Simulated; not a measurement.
# RbIrCs2F6, r2SCAN: a self-consistent calculation at fixed positions

Program: an electronic-structure code (development build), plane waves with its own PAW datasets. The cell is a slab in vacuum. It was generated, and needn't be a real material.

## Input

Lengths are in Å, energies in eV and positions fractional. Keys for the starting density, mixing and convergence are left out.

```yaml
crystal:
  lattice:
    - [6.613395, 0.0, 0.0]
    - [-3.71429, -15.06047, 0.0]
    - [0.0, 0.0, 14.218001]
  atoms:
    - { symbol: Rb, position: [0.697703, 0.845495, 0.122057] }
    - { symbol: Ir, position: [0.863599, 0.153602, 0.062763] }
    - { symbol: Cs, position: [0.435655, 0.324169, 0.033616] }
    - { symbol: Cs, position: [0.261587, 0.997812, 0.106161] }
    - { symbol: F, position: [0.436642, 0.803817, 0.011177] }
    - { symbol: F, position: [0.922939, 0.292403, 0.025445] }
    - { symbol: F, position: [0.316195, 0.511114, 0.103505] }
    - { symbol: F, position: [0.801053, 0.004912, 0.103115] }
    - { symbol: F, position: [0.750751, 0.502625, 0.108444] }
    - { symbol: F, position: [0.988743, 0.820789, 0.008155] }
kpoints:
  mp_grid: { grid: [3, 2, 1], shift: [0.0, 0.0, 0.0] }
magnetization:
  spin_polarized: true
scf:
  occupations: { method: fermi_dirac, width: 0.1376 }
hamiltonian:
  pseudopotentials: { kind: paw }
  xc: r2scan
basis:
  ecutwfc: 500
```

## Result

- Free energy: -31450.0118 eV per cell, -3145.0012 eV per atom (its zero depends on the PAW datasets)
- Energy extrapolated to zero smearing: -31449.8917 eV per cell
- Valence electrons: 86
- k-points at the start of the run: 4
- Spin: collinear
- Total spin moment of the cell: about 2.5 μB

Electrons near each atom are the smooth valence density's integral over a sphere (radii in Å: Rb 1.40, Ir 1.40, Cs 1.40, F 0.96). The spheres may overlap, only waves up to 11 Å⁻¹ are summed, and the values aren't ionic charges. The spin moments are the program's own, from other spheres that don't overlap.

| Atom | Electrons | Spin moment, μB |
|---|---|---|
| Rb 1 | 7.54 | -0.01 |
| Ir 2 | 15.30 | 1.31 |
| Cs 3 | 6.66 | 0.00 |
| Cs 4 | 6.66 | 0.00 |
| F 5 | 6.56 | -0.37 |
| F 6 | 6.61 | 0.05 |
| F 7 | 6.42 | 0.65 |
| F 8 | 6.66 | 0.02 |
| F 9 | 6.44 | 0.62 |
| F 10 | 6.54 | -0.37 |

Long-wave Fourier components of the smooth valence density, as its integral over the cell times exp(-iG·r), in electrons:

| h k l | d, Å | Re | Im |
|---|---|---|---|
| 0 1 0 | 15.060 | 15.0 | -6.95 |
| 0 0 1 | 14.218 | 73.8 | -33.8 |
| 0 1 1 | 10.339 | 10.5 | -13.5 |
| 0 1 -1 | 10.339 | 14.6 | -1.07 |
| 0 2 0 | 7.530 | -0.43 | 10.1 |
| 0 0 2 | 7.109 | 44.5 | -51.7 |
| 0 2 1 | 6.654 | -4.21 | -1.39 |
| 0 2 -1 | 6.654 | -5.51 | 19.7 |
| 1 -1 0 | 6.494 | 3.54 | 19.5 |
| 0 1 2 | 6.429 | 1.81 | -16.1 |
| 0 1 -2 | 6.429 | 12.5 | 1.54 |
| 1 0 0 | 6.421 | 6.93 | 16.9 |
| 1 -1 1 | 5.907 | 10.5 | 13.0 |
| 1 -1 -1 | 5.907 | -7.20 | 20.8 |

This state isn't known to be the ground state.
